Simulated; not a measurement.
# Ca2Se4, r2SCAN: a self-consistent calculation at fixed positions

Program: an electronic-structure code (development build), plane waves with its own PAW datasets. The cell is a known structure type with other elements put in, at an estimated volume. It was generated, and needn't be a real material.

## Input

Lengths are in Å, energies in eV and positions fractional. Keys for the starting density, mixing and convergence are left out.

```yaml
crystal:
  lattice:
    - [3.466456, 0.0, 0.0]
    - [-1.733228, 3.002044, 0.0]
    - [0.0, 0.0, 13.688382]
  atoms:
    - { symbol: Ca, position: [0.33333, 0.66667, 0.25] }
    - { symbol: Ca, position: [0.66666, 0.33333, 0.75] }
    - { symbol: Se, position: [0.33333, 0.66667, 0.6211] }
    - { symbol: Se, position: [0.66666, 0.33333, 0.1211] }
    - { symbol: Se, position: [0.33333, 0.66667, 0.8789] }
    - { symbol: Se, position: [0.66667, 0.33334, 0.3789] }
kpoints:
  mp_grid: { grid: [6, 6, 2], shift: [0.0, 0.0, 0.5] }
magnetization:
  spin_polarized: false
scf:
  occupations: { method: fermi_dirac, width: 0.0248 }
  lower_state_search: "off"
hamiltonian:
  pseudopotentials: { kind: paw }
  xc: r2scan
basis:
  ecutwfc: 500
```

## Result

- Free energy: -25557.7431 eV per cell, -4259.6239 eV per atom (its zero depends on the PAW datasets)
- Energy extrapolated to zero smearing: -25557.7351 eV per cell
- Valence electrons: 84
- k-points at the start of the run: 7
- Spin: not polarised

Electrons near each atom are the smooth valence density's integral over a sphere (radii in Å: Ca 1.40, Se 1.40). The spheres may overlap, only waves up to 11 Å⁻¹ are summed, and the values aren't ionic charges.

| Atom | Electrons |
|---|---|
| Ca 1 | 8.93 |
| Ca 2 | 8.93 |
| Se 3 | 14.91 |
| Se 4 | 14.91 |
| Se 5 | 14.91 |
| Se 6 | 14.91 |

Long-wave Fourier components of the smooth valence density, as its integral over the cell times exp(-iG·r), in electrons:

| h k l | d, Å | Re | Im |
|---|---|---|---|
| 0 0 2 | 6.844 | -14.3 | 0.00 |
| 0 0 4 | 3.422 | -34.2 | 0.00 |
| 0 1 0 | 3.002 | -27.6 | 0.00 |
| 1 0 0 | 3.002 | -27.6 | 0.00 |
| 1 -1 0 | 3.002 | -27.6 | 0.00 |
| 0 1 1 | 2.932 | -16.1 | 0.00 |
| 0 1 -1 | 2.932 | 16.1 | 0.00 |
| 1 0 1 | 2.932 | 16.1 | 0.00 |
| 1 0 -1 | 2.932 | -16.1 | 0.00 |
| 1 -1 1 | 2.932 | -16.1 | 0.00 |
| 1 -1 -1 | 2.932 | 16.1 | 0.00 |
| 0 1 2 | 2.749 | 4.44 | 0.00 |
| 0 1 -2 | 2.749 | 4.44 | 0.00 |
| 1 0 2 | 2.749 | 4.44 | 0.00 |

This state isn't known to be the ground state.
